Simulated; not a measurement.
# Sr4Pd4Zn2, r2SCAN: a self-consistent calculation at fixed positions

Program: an electronic-structure code (development build), plane waves with its own PAW datasets. The cell is a known structure type with other elements put in, at an estimated volume. It was generated, and needn't be a real material.

## Input

Lengths are in Å, energies in eV and positions fractional. Keys for the starting density, mixing and convergence are left out.

```yaml
crystal:
  lattice:
    - [0.0, 5.910601, 0.0]
    - [5.135416, -2.955301, 0.0]
    - [1.923869, 0.0, -7.904016]
  atoms:
    - { symbol: Sr, position: [0.49104, 0.70288, 0.64786] }
    - { symbol: Sr, position: [0.78816, 0.29712, 0.85214] }
    - { symbol: Sr, position: [0.50896, 0.29712, 0.35214] }
    - { symbol: Sr, position: [0.21184, 0.70288, 0.14786] }
    - { symbol: Pd, position: [0.2688, 0.26626, 0.99699] }
    - { symbol: Pd, position: [0.00254, 0.73374, 0.50301] }
    - { symbol: Pd, position: [0.7312, 0.73374, 0.00301] }
    - { symbol: Pd, position: [0.99746, 0.26626, 0.49699] }
    - { symbol: Zn, position: [0.1345, 0.0, 0.75] }
    - { symbol: Zn, position: [0.8655, 0.0, 0.25] }
kpoints:
  mp_grid: { grid: [4, 4, 3], shift: [0.0, 0.0, 0.0] }
magnetization:
  spin_polarized: false
scf:
  occupations: { method: fermi_dirac, width: 0.0663 }
  lower_state_search: "off"
hamiltonian:
  pseudopotentials: { kind: paw }
  xc: r2scan
basis:
  ecutwfc: 500
```

## Result

- Free energy: -48820.8282 eV per cell, -4882.0828 eV per atom (its zero depends on the PAW datasets)
- Energy extrapolated to zero smearing: -48820.7894 eV per cell
- Valence electrons: 136
- k-points at the start of the run: 17
- Spin: not polarised

Electrons near each atom are the smooth valence density's integral over a sphere (radii in Å: Sr 1.40, Pd 1.40, Zn 1.40). The spheres may overlap, only waves up to 11 Å⁻¹ are summed, and the values aren't ionic charges.

| Atom | Electrons |
|---|---|
| Sr 1 | 8.05 |
| Sr 2 | 8.05 |
| Sr 3 | 8.05 |
| Sr 4 | 8.05 |
| Pd 5 | 17.32 |
| Pd 6 | 17.32 |
| Pd 7 | 17.32 |
| Pd 8 | 17.32 |
| Zn 9 | 11.21 |
| Zn 10 | 11.21 |

Long-wave Fourier components of the smooth valence density, as its integral over the cell times exp(-iG·r), in electrons:

| h k l | d, Å | Re | Im |
|---|---|---|---|
| 1 0 0 | 5.085 | 30.2 | 0.00 |
| 1 -1 0 | 5.085 | 30.2 | 0.00 |
| 0 1 0 | 4.990 | 6.15 | 0.00 |
| 1 0 1 | 4.533 | -17.4 | 0.00 |
| 1 -1 -1 | 4.533 | 17.4 | 0.00 |
| 1 0 -1 | 4.060 | -28.6 | 0.00 |
| 1 -1 1 | 4.060 | 28.6 | 0.00 |
| 0 0 2 | 3.952 | 29.7 | 0.00 |
| 0 1 2 | 3.531 | 0.20 | 0.00 |
| 1 0 2 | 3.321 | 3.34 | 0.00 |
| 1 -1 -2 | 3.321 | 3.34 | 0.00 |
| 2 -1 0 | 2.955 | -11.6 | 0.00 |
| 1 0 -2 | 2.953 | 19.3 | 0.00 |
| 1 -1 2 | 2.953 | 19.3 | 0.00 |

This state isn't known to be the ground state.
